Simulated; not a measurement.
# KAsF6, r2SCAN: a self-consistent calculation at fixed positions

Program: an electronic-structure code (development build), plane waves with its own PAW datasets. The cell matches entry 2003120 of the Crystallography Open Database, at 0.996 times its volume per atom.

## Input

Lengths are in Å, energies in eV and positions fractional. Keys for the starting density, mixing and convergence are left out.

```yaml
crystal:
  lattice:
    - [3.669037, 2.118315, 2.421395]
    - [-3.669037, 2.118315, 2.421395]
    - [0.0, -4.23664, 2.421395]
  atoms:
    - { symbol: K, position: [0.5, 0.50001, 0.5] }
    - { symbol: As, position: [0.0, 0.0, 0.0] }
    - { symbol: F, position: [0.2673, 0.2254, 0.9216] }
    - { symbol: F, position: [0.9216, 0.2673, 0.2254] }
    - { symbol: F, position: [0.2254, 0.9216, 0.2673] }
    - { symbol: F, position: [0.7327, 0.7746, 0.0784] }
    - { symbol: F, position: [0.0784, 0.7327, 0.7746] }
    - { symbol: F, position: [0.7746, 0.0784, 0.7327] }
kpoints:
  mp_grid: { grid: [4, 4, 4], shift: [0.0, 0.0, 0.0] }
magnetization:
  spin_polarized: false
scf:
  occupations: { method: gaussian, width: 0.262 }
  lower_state_search: "off"
hamiltonian:
  pseudopotentials: { kind: paw }
  xc: r2scan
basis:
  ecutwfc: 500
```

## Result

- Free energy: -11269.2461 eV per cell, -1408.6558 eV per atom (its zero depends on the PAW datasets)
- Energy extrapolated to zero smearing: -11269.2461 eV per cell
- Valence electrons: 66
- k-points at the start of the run: 14
- Spin: not polarised

Electrons near each atom are the smooth valence density's integral over a sphere (radii in Å: K 1.40, As 1.40, F 0.96). The spheres may overlap, only waves up to 11 Å⁻¹ are summed, and the values aren't ionic charges.

| Atom | Electrons |
|---|---|
| K 1 | 7.79 |
| As 2 | 18.05 |
| F 3 | 6.82 |
| F 4 | 6.82 |
| F 5 | 6.82 |
| F 6 | 6.82 |
| F 7 | 6.82 |
| F 8 | 6.82 |

Long-wave Fourier components of the smooth valence density, as its integral over the cell times exp(-iG·r), in electrons:

| h k l | d, Å | Re | Im |
|---|---|---|---|
| 0 0 1 | 4.783 | 17.1 | 0.00 |
| 0 1 0 | 4.783 | 17.1 | 0.00 |
| 1 0 0 | 4.783 | 17.1 | 0.00 |
| 0 1 -1 | 3.669 | 17.4 | 0.00 |
| 1 0 -1 | 3.669 | 17.4 | 0.00 |
| 1 -1 0 | 3.669 | 17.4 | 0.00 |
| 1 1 0 | 3.153 | 15.0 | 0.00 |
| 0 1 1 | 3.153 | 15.0 | 0.00 |
| 1 0 1 | 3.153 | 15.0 | 0.00 |
| 1 1 -1 | 2.911 | 13.1 | 0.00 |
| 1 -1 1 | 2.911 | 13.1 | 0.00 |
| 1 -1 -1 | 2.911 | 13.1 | 0.00 |
| 1 1 1 | 2.421 | -20.2 | 0.00 |
| 0 0 2 | 2.392 | -0.78 | 0.00 |

This state isn't known to be the ground state.
